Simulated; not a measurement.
# Al2, r2SCAN: a self-consistent calculation at fixed positions

Program: an electronic-structure code (development build), plane waves with its own PAW datasets. The cell is a crystal's, with a point defect. It was generated, and needn't be a real material.

## Input

Lengths are in Å, energies in eV and positions fractional. Keys for the starting density, mixing and convergence are left out.

```yaml
crystal:
  lattice:
    - [0.021076, 3.0323, 2.986651]
    - [2.933117, 0.097893, 2.909834]
    - [3.023296, 3.045661, 0.007714]
  atoms:
    - { symbol: Al, position: [0.303599, 0.29991, 0.184535] }
    - { symbol: Al, position: [0.801837, 0.709618, 0.758654] }
kpoints:
  mp_grid: { grid: [5, 5, 5], shift: [0.5, 0.5, 0.5] }
magnetization:
  spin_polarized: false
scf:
  occupations: { method: gaussian, width: 0.2913 }
  lower_state_search: "off"
hamiltonian:
  pseudopotentials: { kind: paw }
  xc: r2scan
basis:
  ecutwfc: 500
```

## Result

- Free energy: -1079.4242 eV per cell, -539.7121 eV per atom (its zero depends on the PAW datasets)
- Energy extrapolated to zero smearing: -1079.4001 eV per cell
- Valence electrons: 6
- k-points at the start of the run: 63
- Spin: not polarised

Electrons near each atom are the smooth valence density's integral over a sphere (radii in Å: Al 1.40). The spheres may overlap, only waves up to 11 Å⁻¹ are summed, and the values aren't ionic charges.

| Atom | Electrons |
|---|---|
| Al 1 | 1.76 |
| Al 2 | 1.76 |

Long-wave Fourier components of the smooth valence density, as its integral over the cell times exp(-iG·r), in electrons:

| h k l | d, Å | Re | Im |
|---|---|---|---|
| 1 1 1 | 3.473 | 0.10 | -0.02 |
| 0 0 1 | 3.462 | 0.39 | 0.07 |
| 0 1 0 | 3.324 | -0.45 | 0.01 |
| 1 0 1 | 2.987 | -0.76 | 0.12 |
| 0 1 1 | 2.966 | -0.76 | -0.11 |
| 1 1 0 | 2.943 | -0.62 | 0.23 |
| 1 1 2 | 2.146 | -0.17 | 0.00 |
| 2 1 1 | 2.128 | -0.19 | 0.11 |
| 1 0 -1 | 2.115 | -0.18 | 0.10 |
| 0 1 -1 | 2.067 | -0.16 | 0.03 |
| 1 -1 0 | 2.066 | -0.15 | 0.05 |
| 1 2 1 | 2.064 | -0.18 | 0.04 |
| 2 1 2 | 1.828 | -0.09 | 0.03 |
| 0 1 2 | 1.814 | -0.02 | -0.01 |

This state isn't known to be the ground state.
